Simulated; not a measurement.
# C4Nd2, r2SCAN +U: a self-consistent calculation at fixed positions

Program: an electronic-structure code (development build), plane waves with its own PAW datasets. The cell is strained, with displaced atoms. It was generated, and needn't be a real material.

## Input

Lengths are in Å, energies in eV and positions fractional. Keys for the starting density, mixing and convergence are left out.

```yaml
crystal:
  lattice:
    - [-1.933815, 5.794736, 3.214599]
    - [3.849106, 0.000585, -0.012123]
    - [1.934985, 1.954986, -3.25588]
  atoms:
    - { symbol: C, position: [0.172681, 0.369667, 0.432578] }
    - { symbol: C, position: [0.687487, 0.360875, 0.901258] }
    - { symbol: C, position: [0.306371, 0.594346, 0.122792] }
    - { symbol: C, position: [0.772608, 0.581801, 0.61969] }
    - { symbol: Nd, position: [0.006564, 0.024056, 0.977616], spin: 3.0 }
    - { symbol: Nd, position: [0.50173, 0.003432, 0.491288], spin: -3.0 }
kpoints:
  mp_grid: { grid: [3, 5, 5], shift: [0.0, 0.5, 0.0] }
magnetization:
  spin_polarized: true
scf:
  occupations: { method: fermi_dirac, width: 0.0153 }
hamiltonian:
  pseudopotentials: { kind: paw }
  xc: r2scan
  hubbard:
    projectors: all-electron-ortho-atomic
    sites: [{ species: Nd, l: f, u_eff: 5.83 }]
basis:
  ecutwfc: 500
```

## Result

- Free energy: -15697.0281 eV per cell, -2616.1713 eV per atom (its zero depends on the PAW datasets)
- Energy extrapolated to zero smearing: -15697.0274 eV per cell
- Valence electrons: 44
- k-points at the start of the run: 38
- Spin: collinear
- Total spin moment of the cell: about 0.0 μB

Electrons near each atom are the smooth valence density's integral over a sphere (radii in Å: C 1.06, Nd 1.40). The spheres may overlap, only waves up to 11 Å⁻¹ are summed, and the values aren't ionic charges. The spin moments are the program's own, from other spheres that don't overlap.

| Atom | Electrons | Spin moment, μB |
|---|---|---|
| C 1 | 3.96 | -0.01 |
| C 2 | 4.47 | 0.01 |
| C 3 | 3.91 | 0.01 |
| C 4 | 4.45 | -0.01 |
| Nd 5 | 11.46 | 2.91 |
| Nd 6 | 11.41 | -2.96 |

Long-wave Fourier components of the smooth valence density, as its integral over the cell times exp(-iG·r), in electrons:

| h k l | d, Å | Re | Im |
|---|---|---|---|
| 1 0 0 | 6.620 | -0.46 | -0.07 |
| 0 0 1 | 3.790 | -0.39 | 1.18 |
| 1 0 1 | 3.341 | 5.91 | 1.27 |
| 0 1 1 | 3.340 | 0.95 | -0.46 |
| 1 -1 0 | 3.330 | -0.05 | 0.97 |
| 1 -1 -1 | 3.318 | 5.84 | -1.10 |
| 2 0 0 | 3.310 | 6.74 | -2.34 |
| 0 1 0 | 3.300 | 6.58 | -2.41 |
| 1 0 -1 | 3.239 | 16.5 | -1.22 |
| 1 1 1 | 2.731 | 20.0 | 0.90 |
| 2 -1 0 | 2.730 | 20.1 | 0.79 |
| 2 -1 -1 | 2.695 | 0.09 | -1.52 |
| 1 1 0 | 2.681 | 0.31 | -1.49 |
| 2 0 1 | 2.538 | 0.85 | 0.26 |

This state isn't known to be the ground state. An open f shell has many self-consistent states, and a run often ends in a higher one.
